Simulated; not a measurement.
# Pt3Lu, PBE0: a self-consistent calculation at fixed positions

Program: an electronic-structure code (development build), plane waves with its own PAW datasets. The cell matches entry 1523563 of the Crystallography Open Database, at 1.044 times its volume per atom.

## Input

Lengths are in Å, energies in eV and positions fractional. Keys for the starting density, mixing and convergence are left out.

```yaml
crystal:
  lattice:
    - [4.085931, 0.0, 0.0]
    - [0.0, 4.085931, 0.0]
    - [0.0, 0.0, 4.085931]
  atoms:
    - { symbol: Pt, position: [0.0, 0.5, 0.5] }
    - { symbol: Pt, position: [0.5, 0.0, 0.5] }
    - { symbol: Pt, position: [0.5, 0.5, 0.0] }
    - { symbol: Lu, position: [0.0, 0.0, 0.0] }
kpoints:
  mp_grid: { grid: [3, 3, 3], shift: [0, 0, 0] }
magnetization:
  spin_polarized: false
scf:
  occupations: { method: cold, width: 0.0423 }
hamiltonian:
  pseudopotentials: { kind: paw }
  xc: pbe0
basis:
  ecutwfc: 420
```

## Result

The hybrid ran on the mesh above. Its free energy and density were then corrected to a 5×5×5 mesh, by adding the change that a PBE run showed between the two meshes.

- Free energy: -52301.5570 eV per cell, -13075.3893 eV per atom (its zero depends on the PAW datasets)
- Valence electrons: 79
- k-points at the start of the run: 4
- Spin: not polarised

Electrons near each atom are the smooth valence density's integral over a sphere (radii in Å: Pt 1.40, Lu 1.40). The spheres may overlap, only waves up to 11 Å⁻¹ are summed, and the values aren't ionic charges.

| Atom | Electrons |
|---|---|
| Pt 1 | 17.03 |
| Pt 2 | 17.03 |
| Pt 3 | 17.03 |
| Lu 4 | 23.07 |

Long-wave Fourier components of the smooth valence density, as its integral over the cell times exp(-iG·r), in electrons:

| h k l | d, Å | Re | Im |
|---|---|---|---|
| 0 0 1 | 4.086 | 6.35 | 0.00 |
| 0 1 0 | 4.086 | 6.35 | 0.00 |
| 1 0 0 | 4.086 | 6.35 | 0.00 |
| 0 1 1 | 2.889 | 6.33 | 0.00 |
| 0 1 -1 | 2.889 | 6.33 | 0.00 |
| 1 0 1 | 2.889 | 6.33 | 0.00 |
| 1 0 -1 | 2.889 | 6.33 | 0.00 |
| 1 1 0 | 2.889 | 6.33 | 0.00 |
| 1 -1 0 | 2.889 | 6.33 | 0.00 |
| 1 1 1 | 2.359 | 39.2 | 0.00 |
| 1 1 -1 | 2.359 | 39.2 | 0.00 |
| 1 -1 1 | 2.359 | 39.2 | 0.00 |
| 1 -1 -1 | 2.359 | 39.2 | 0.00 |
| 0 0 2 | 2.043 | 32.6 | 0.00 |

This state isn't known to be the ground state.
